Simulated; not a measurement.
# O4Na2Tl2, LDA with spin-orbit coupling: a self-consistent calculation at fixed positions

Program: an electronic-structure code (development build), plane waves with its own PAW datasets. The cell is strained, with displaced atoms. It was generated, and needn't be a real material.

## Input

Lengths are in Å, energies in eV and positions fractional. Keys for the starting density, mixing and convergence are left out.

```yaml
crystal:
  lattice:
    - [4.980291, 2.83161, -0.001778]
    - [-1.714789, 2.926339, -0.044427]
    - [0.062357, -1.999115, 5.4034]
  atoms:
    - { symbol: O, position: [0.137715, 0.354162, 0.751324] }
    - { symbol: O, position: [0.616458, 0.81862, 0.726782] }
    - { symbol: O, position: [0.392058, 0.183996, 0.280408] }
    - { symbol: O, position: [0.888608, 0.601183, 0.215627] }
    - { symbol: Na, position: [0.284848, 0.786957, 0.519101] }
    - { symbol: Na, position: [0.768965, 0.217751, 0.535071] }
    - { symbol: Tl, position: [0.011131, 0.002213, 0.013197] }
    - { symbol: Tl, position: [0.524182, 0.507277, 0.981456] }
kpoints:
  mp_grid: { grid: [3, 6, 4], shift: [0.0, 0.0, 0.5] }
magnetization:
  noncollinear: true
  spin_orbit: true
scf:
  occupations: { method: fermi_dirac }
hamiltonian:
  pseudopotentials: { kind: paw_fr }
  xc: lda
basis:
  ecutwfc: 420
```

## Result

- Free energy: -27513.4109 eV per cell, -3439.1764 eV per atom (its zero depends on the PAW datasets)
- Energy extrapolated to zero smearing: -27513.4085 eV per cell
- Valence electrons: 68
- k-points at the start of the run: 36
- Spin: spinor wavefunctions, with every site's spin moment under 0.01 μB

Electrons near each atom are the smooth valence density's integral over a sphere (radii in Å: O 0.95, Na 1.40, Tl 1.40). The spheres may overlap, only waves up to 11 Å⁻¹ are summed, and the values aren't ionic charges.

| Atom | Electrons |
|---|---|
| O 1 | 5.51 |
| O 2 | 5.57 |
| O 3 | 5.47 |
| O 4 | 5.56 |
| Na 5 | 8.74 |
| Na 6 | 8.58 |
| Tl 7 | 11.32 |
| Tl 8 | 11.30 |

Long-wave Fourier components of the smooth valence density, as the integral over the cell of the density times exp(-iG·r), in electrons:

| h k l | d, Å | Re | Im |
|---|---|---|---|
| 1 0 0 | 5.639 | -1.37 | 0.50 |
| 0 0 1 | 5.380 | 4.14 | 3.22 |
| 1 0 -1 | 4.287 | 3.54 | 3.68 |
| 1 0 1 | 3.590 | 2.55 | -0.46 |
| 0 1 -1 | 3.259 | -2.98 | 0.97 |
| 0 1 0 | 3.209 | 0.21 | -0.75 |
| 1 -1 0 | 2.876 | 2.67 | 0.91 |
| 1 1 -1 | 2.867 | -2.92 | -1.73 |
| 2 0 0 | 2.820 | 1.73 | 1.37 |
| 1 -1 1 | 2.778 | 7.74 | -3.49 |
| 1 1 0 | 2.710 | 8.45 | -4.19 |
| 2 0 -1 | 2.700 | 7.93 | -2.51 |
| 0 0 2 | 2.690 | 8.26 | -5.12 |
| 1 0 -2 | 2.612 | -3.88 | 4.44 |

This state isn't known to be the ground state.
